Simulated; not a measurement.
# Cd2N4Br4, PBE: a self-consistent calculation at fixed positions

Program: an electronic-structure code (development build), plane waves with its own PAW datasets. The cell is disordered. It was generated, and needn't be a real material.

## Input

Lengths are in Å, energies in eV and positions fractional. Keys for the starting density, mixing and convergence are left out.

```yaml
crystal:
  lattice:
    - [6.440985, -0.551069, -0.675354]
    - [0.52241, 7.238654, -0.245703]
    - [0.028625, 0.995813, 7.327433]
  atoms:
    - { symbol: Cd, position: [0.502894, 0.761381, 0.844747] }
    - { symbol: Cd, position: [0.507283, 0.398928, 0.25507] }
    - { symbol: "N", position: [0.077594, 0.622511, 0.104933] }
    - { symbol: "N", position: [0.619167, 0.201378, 0.82693] }
    - { symbol: "N", position: [0.787615, 0.820971, 0.227227] }
    - { symbol: "N", position: [0.766987, 0.494651, 0.633357] }
    - { symbol: Br, position: [0.215827, 0.382218, 0.647618] }
    - { symbol: Br, position: [0.001131, 0.969127, 0.801478] }
    - { symbol: Br, position: [0.356961, 0.862206, 0.351604] }
    - { symbol: Br, position: [0.995281, 0.20137, 0.186681] }
kpoints:
  mp_grid: { grid: [3, 3, 3], shift: [0.5, 0.0, 0.0] }
magnetization:
  spin_polarized: false
scf:
  occupations: { method: fermi_dirac }
  lower_state_search: "off"
hamiltonian:
  pseudopotentials: { kind: paw }
  xc: pbe
basis:
  ecutwfc: 420
```

## Result

- Free energy: -29151.6322 eV per cell, -2915.1632 eV per atom (its zero depends on the PAW datasets)
- Energy extrapolated to zero smearing: -29151.3403 eV per cell
- Valence electrons: 88
- k-points at the start of the run: 14
- Spin: not polarised

Electrons near each atom are the smooth valence density's integral over a sphere (radii in Å: Cd 1.40, N 1.02, Br 1.40). The spheres may overlap, only waves up to 11 Å⁻¹ are summed, and the values aren't ionic charges.

| Atom | Electrons |
|---|---|
| Cd 1 | 18.29 |
| Cd 2 | 18.30 |
| N 3 | 4.01 |
| N 4 | 4.02 |
| N 5 | 4.01 |
| N 6 | 4.02 |
| Br 7 | 5.75 |
| Br 8 | 5.76 |
| Br 9 | 5.79 |
| Br 10 | 5.75 |

Long-wave Fourier components of the smooth valence density, as its integral over the cell times exp(-iG·r), in electrons:

| h k l | d, Å | Re | Im |
|---|---|---|---|
| 0 0 1 | 7.312 | 10.1 | -2.85 |
| 0 1 0 | 7.224 | -10.8 | 6.20 |
| 1 0 0 | 6.460 | -24.2 | 1.08 |
| 0 1 1 | 5.419 | -9.28 | 19.5 |
| 1 0 -1 | 5.130 | -1.32 | 2.38 |
| 0 1 -1 | 4.899 | 18.8 | -1.24 |
| 1 1 0 | 4.819 | 12.7 | -6.84 |
| 1 -1 0 | 4.812 | 11.6 | 7.45 |
| 1 0 1 | 4.597 | -4.21 | 3.41 |
| 1 -1 -1 | 4.327 | 15.4 | 19.0 |
| 1 1 -1 | 4.052 | -14.4 | 8.08 |
| 1 1 1 | 3.996 | 17.9 | -11.7 |
| 1 -1 1 | 3.770 | -17.6 | -0.73 |
| 0 0 2 | 3.656 | -33.2 | 9.25 |

This state isn't known to be the ground state.
